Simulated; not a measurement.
# CuNiSb2, r2SCAN: a self-consistent calculation at fixed positions

Program: an electronic-structure code (development build), plane waves with its own PAW datasets. The cell is strained, with displaced atoms. It was generated, and needn't be a real material.

## Input

Lengths are in Å, energies in eV and positions fractional. Keys for the starting density, mixing and convergence are left out.

```yaml
crystal:
  lattice:
    - [4.020277, 0.045072, -0.046556]
    - [-1.971105, 3.451651, 0.012957]
    - [-0.05905, -0.015116, 5.056452]
  atoms:
    - { symbol: Cu, position: [0.022524, 0.003471, 0.017396] }
    - { symbol: Ni, position: [0.99161, 0.038732, 0.511508] }
    - { symbol: Sb, position: [0.313112, 0.664573, 0.277687] }
    - { symbol: Sb, position: [0.605518, 0.307633, 0.732618] }
kpoints:
  mp_grid: { grid: [5, 5, 4], shift: [0.5, 0.0, 0.0] }
magnetization:
  spin_polarized: false
scf:
  occupations: { method: gaussian, width: 0.1185 }
  lower_state_search: "off"
hamiltonian:
  pseudopotentials: { kind: paw }
  xc: r2scan
basis:
  ecutwfc: 500
```

## Result

- Free energy: -25474.9842 eV per cell, -6368.7461 eV per atom (its zero depends on the PAW datasets)
- Energy extrapolated to zero smearing: -25474.9793 eV per cell
- Valence electrons: 67
- k-points at the start of the run: 51
- Spin: not polarised

Electrons near each atom are the smooth valence density's integral over a sphere (radii in Å: Cu 1.40, Ni 1.38, Sb 1.40). The spheres may overlap, only waves up to 11 Å⁻¹ are summed, and the values aren't ionic charges.

| Atom | Electrons |
|---|---|
| Cu 1 | 18.78 |
| Ni 2 | 18.05 |
| Sb 3 | 13.27 |
| Sb 4 | 13.23 |

Long-wave Fourier components of the smooth valence density, as the integral over the cell of the density times exp(-iG·r), in electrons:

| h k l | d, Å | Re | Im |
|---|---|---|---|
| 0 0 1 | 5.055 | -2.52 | -0.59 |
| 1 0 0 | 3.513 | 18.3 | -4.51 |
| 0 1 0 | 3.474 | 21.0 | -4.62 |
| 1 -1 0 | 3.445 | 20.4 | 0.89 |
| 1 0 -1 | 2.916 | 15.5 | 2.13 |
| 0 1 -1 | 2.870 | -13.0 | 1.88 |
| 1 -1 -1 | 2.870 | -11.9 | -7.78 |
| 0 1 1 | 2.855 | 17.6 | 3.18 |
| 1 0 1 | 2.854 | -11.1 | -5.91 |
| 1 -1 1 | 2.825 | 16.7 | -4.03 |
| 0 0 2 | 2.528 | 10.8 | -3.76 |
| 1 0 -2 | 2.075 | 26.4 | 4.37 |
| 1 -1 -2 | 2.055 | 29.3 | 7.60 |
| 0 1 -2 | 2.049 | 29.9 | 2.43 |

This state isn't known to be the ground state. Spin polarisation was switched off, and a magnetic state may lie much lower.
